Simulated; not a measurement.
# Pb2Ca6Bi4, a composed functional: a self-consistent calculation at fixed positions

Program: an electronic-structure code (development build), plane waves with its own PAW datasets. The cell is a known structure type with other elements put in, at an estimated volume. It was generated, and needn't be a real material.

## Input

Lengths are in Å, energies in eV and positions fractional. Keys for the starting density, mixing and convergence are left out.

```yaml
crystal:
  lattice:
    - [4.987992, 6.40173, 0.0]
    - [4.987992, -6.40173, 0.0]
    - [0.0, 0.0, -5.866039]
  atoms:
    - { symbol: Pb, position: [0.69275, 0.30725, 0.75] }
    - { symbol: Pb, position: [0.30725, 0.69275, 0.25] }
    - { symbol: Ca, position: [0.1099, 0.8901, 0.75] }
    - { symbol: Ca, position: [0.8901, 0.1099, 0.25] }
    - { symbol: Ca, position: [0.591, 0.8142, 0.75] }
    - { symbol: Ca, position: [0.409, 0.1858, 0.25] }
    - { symbol: Ca, position: [0.8142, 0.591, 0.25] }
    - { symbol: Ca, position: [0.1858, 0.409, 0.75] }
    - { symbol: Bi, position: [0.149, 0.149, 0.0] }
    - { symbol: Bi, position: [0.851, 0.851, 0.5] }
    - { symbol: Bi, position: [0.851, 0.851, 0.0] }
    - { symbol: Bi, position: [0.149, 0.149, 0.5] }
kpoints:
  mp_grid: { grid: [3, 3, 3], shift: [0.5, 0.5, 0.5] }
magnetization:
  spin_polarized: false
scf:
  occupations: { method: fermi_dirac }
  lower_state_search: "off"
hamiltonian:
  pseudopotentials: { kind: paw }
  xc: { exchange: { slater: 0.52, pbe: 0.48 }, correlation: pbe }
basis:
  ecutwfc: 420
```

## Result

- Free energy: -82814.9614 eV per cell, -6901.2468 eV per atom (its zero depends on the PAW datasets)
- Energy extrapolated to zero smearing: -82814.8177 eV per cell
- Valence electrons: 148
- k-points at the start of the run: 8
- Spin: not polarised

Electrons near each atom are the smooth valence density's integral over a sphere (radii in Å: Pb 1.40, Ca 1.40, Bi 1.40). The spheres may overlap, only waves up to 11 Å⁻¹ are summed, and the values aren't ionic charges.

| Atom | Electrons |
|---|---|
| Pb 1 | 11.92 |
| Pb 2 | 11.92 |
| Ca 3 | 9.26 |
| Ca 4 | 9.26 |
| Ca 5 | 8.76 |
| Ca 6 | 8.76 |
| Ca 7 | 8.76 |
| Ca 8 | 8.76 |
| Bi 9 | 13.51 |
| Bi 10 | 13.51 |
| Bi 11 | 13.51 |
| Bi 12 | 13.51 |

Long-wave Fourier components of the smooth valence density, as its integral over the cell times exp(-iG·r), in electrons:

| h k l | d, Å | Re | Im |
|---|---|---|---|
| 0 1 0 | 7.869 | 29.0 | 0.00 |
| 1 0 0 | 7.869 | 29.0 | 0.00 |
| 1 -1 0 | 6.402 | 42.3 | 0.00 |
| 1 1 0 | 4.988 | -2.11 | 0.00 |
| 0 1 1 | 4.703 | 4.60 | 0.00 |
| 0 1 -1 | 4.703 | -4.60 | 0.00 |
| 1 0 1 | 4.703 | -4.60 | 0.00 |
| 1 0 -1 | 4.703 | 4.60 | 0.00 |
| 1 -1 1 | 4.325 | -0.70 | 0.00 |
| 1 -1 -1 | 4.325 | 0.70 | 0.00 |
| 0 2 0 | 3.935 | -27.6 | 0.00 |
| 2 0 0 | 3.935 | -27.6 | 0.00 |
| 1 -2 0 | 3.924 | 38.1 | 0.00 |
| 2 -1 0 | 3.924 | 38.1 | 0.00 |

This state isn't known to be the ground state.
